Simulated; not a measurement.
# Ca2Ge4, a composed functional: a self-consistent calculation at fixed positions

Program: an electronic-structure code (development build), plane waves with its own PAW datasets. The cell is a known structure type with other elements put in, then strained and with its atoms displaced. It was generated, and needn't be a real material.

## Input

Lengths are in Å, energies in eV and positions fractional. Keys for the starting density, mixing and convergence are left out.

```yaml
crystal:
  lattice:
    - [4.158901, 0.010927, 0.051427]
    - [2.059596, -7.653389, -0.012765]
    - [-0.050504, -0.020797, -4.146658]
  atoms:
    - { symbol: Ca, position: [0.102371, 0.803511, 0.740588] }
    - { symbol: Ca, position: [0.901889, 0.18885, 0.252232] }
    - { symbol: Ge, position: [0.423283, 0.133247, 0.752763] }
    - { symbol: Ge, position: [0.556626, 0.870251, 0.258886] }
    - { symbol: Ge, position: [0.753019, 0.50841, 0.755759] }
    - { symbol: Ge, position: [0.241436, 0.4958, 0.254076] }
kpoints:
  mp_grid: { grid: [3, 1, 3], shift: [0, 0, 0] }
magnetization:
  spin_polarized: false
scf:
  occupations: { method: gaussian, width: 0.0141 }
hamiltonian:
  pseudopotentials: { kind: paw }
  xc: { exchange: pbesol, correlation: pbesol, exx: { coeff: 0.078 } }
basis:
  ecutwfc: 420
```

## Result

The hybrid ran on the mesh above. Its free energy and density were then corrected to a 5×3×4 mesh, by adding the change that a PBEsol run showed between the two meshes.

- Free energy: -20623.5856 eV per cell, -3437.2643 eV per atom (its zero depends on the PAW datasets)
- Valence electrons: 76
- k-points at the start of the run: 5
- Spin: not polarised

Electrons near each atom are the smooth valence density's integral over a sphere (radii in Å: Ca 1.40, Ge 1.40). The spheres may overlap, only waves up to 11 Å⁻¹ are summed, and the values aren't ionic charges.

| Atom | Electrons |
|---|---|
| Ca 1 | 8.58 |
| Ca 2 | 8.57 |
| Ge 3 | 12.78 |
| Ge 4 | 12.78 |
| Ge 5 | 12.65 |
| Ge 6 | 12.64 |

Long-wave Fourier components of the smooth valence density, as its integral over the cell times exp(-iG·r), in electrons:

| h k l | d, Å | Re | Im |
|---|---|---|---|
| 0 1 0 | 7.659 | -2.06 | 0.30 |
| 0 0 1 | 4.146 | -0.84 | 0.00 |
| 1 0 0 | 4.018 | -8.31 | -1.43 |
| 1 1 0 | 4.008 | -10.5 | -0.95 |
| 0 2 0 | 3.829 | 9.80 | -1.03 |
| 0 1 1 | 3.661 | 2.23 | -1.29 |
| 0 1 -1 | 3.631 | -3.36 | -0.38 |
| 1 -1 0 | 3.232 | -9.49 | -0.36 |
| 1 2 0 | 3.216 | -6.88 | -0.39 |
| 1 0 -1 | 2.924 | 4.81 | 0.42 |
| 1 1 -1 | 2.912 | -5.39 | -0.03 |
| 1 1 1 | 2.852 | 5.34 | -0.81 |
| 1 0 1 | 2.848 | -4.74 | 0.52 |
| 0 2 1 | 2.827 | 13.5 | -1.66 |

This state isn't known to be the ground state.
